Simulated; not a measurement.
# Ru2B2Dy2, PBE +U: a self-consistent calculation at fixed positions

Program: an electronic-structure code (development build), plane waves with its own PAW datasets. The cell is a known structure type with other elements put in, at an estimated volume. It was generated, and needn't be a real material.

## Input

Lengths are in Å, energies in eV and positions fractional. Keys for the starting density, mixing and convergence are left out.

```yaml
crystal:
  lattice:
    - [3.882059, 0.0, 0.0]
    - [0.0, 3.882059, 0.0]
    - [0.0, 0.0, 6.126824]
  atoms:
    - { symbol: Ru, position: [0.75, 0.25, 0.0] }
    - { symbol: Ru, position: [0.25, 0.75, 0.0] }
    - { symbol: B, position: [0.25, 0.25, 0.175] }
    - { symbol: B, position: [0.75, 0.75, 0.825] }
    - { symbol: Dy, position: [0.25, 0.25, 0.679] }
    - { symbol: Dy, position: [0.75, 0.75, 0.321] }
kpoints:
  mp_grid: { grid: [5, 5, 3], shift: [0.0, 0.0, 0.0] }
magnetization:
  spin_polarized: false
scf:
  occupations: { method: fermi_dirac }
hamiltonian:
  pseudopotentials: { kind: paw }
  xc: pbe
  hubbard:
    projectors: all-electron-ortho-atomic
    sites:
      - { species: Dy, l: f, u_eff: 3.37 }
      - { species: Ru, l: d, u_eff: 2.24 }
basis:
  ecutwfc: 420
```

## Result

- Free energy: -33266.1933 eV per cell, -5544.3655 eV per atom (its zero depends on the PAW datasets)
- Energy extrapolated to zero smearing: -33266.0834 eV per cell
- Valence electrons: 78
- k-points at the start of the run: 38 (the crystal's symmetry wasn't imposed)
- Spin: not polarised

Electrons near each atom are the smooth valence density's integral over a sphere (radii in Å: Ru 1.40, B 1.15, Dy 1.40). The spheres may overlap, only waves up to 11 Å⁻¹ are summed, and the values aren't ionic charges.

| Atom | Electrons |
|---|---|
| Ru 1 | 15.75 |
| Ru 2 | 15.75 |
| B 3 | 2.90 |
| B 4 | 2.90 |
| Dy 5 | 18.14 |
| Dy 6 | 18.14 |

Eigenvalues of the Hubbard occupation matrices (for one spin):

- Ru 1 4d: 0.65 0.72 0.73 0.78 0.79
- Ru 2 4d: 0.65 0.72 0.73 0.78 0.79
- Dy 5 4f: 0.01 0.01 0.88 0.98 0.98 0.99 0.99
- Dy 6 4f: 0.01 0.01 0.88 0.98 0.98 0.99 0.99

Long-wave Fourier components of the smooth valence density, as its integral over the cell times exp(-iG·r), in electrons:

| h k l | d, Å | Re | Im |
|---|---|---|---|
| 0 0 1 | 6.127 | 15.4 | 0.00 |
| 0 1 1 | 3.279 | 21.5 | 0.00 |
| 0 1 -1 | 3.279 | -21.5 | 0.00 |
| 1 0 1 | 3.279 | 21.5 | 0.00 |
| 1 0 -1 | 3.279 | -21.5 | 0.00 |
| 0 0 2 | 3.063 | 1.66 | 0.00 |
| 1 1 0 | 2.745 | -8.39 | 0.00 |
| 1 -1 0 | 2.745 | 8.41 | 0.00 |
| 1 1 1 | 2.505 | 24.8 | 0.00 |
| 1 1 -1 | 2.505 | 24.8 | 0.00 |
| 1 -1 1 | 2.505 | -24.7 | 0.00 |
| 1 -1 -1 | 2.505 | -24.7 | 0.00 |
| 0 1 2 | 2.405 | -17.8 | 0.00 |
| 0 1 -2 | 2.405 | 17.8 | 0.00 |

This state isn't known to be the ground state.
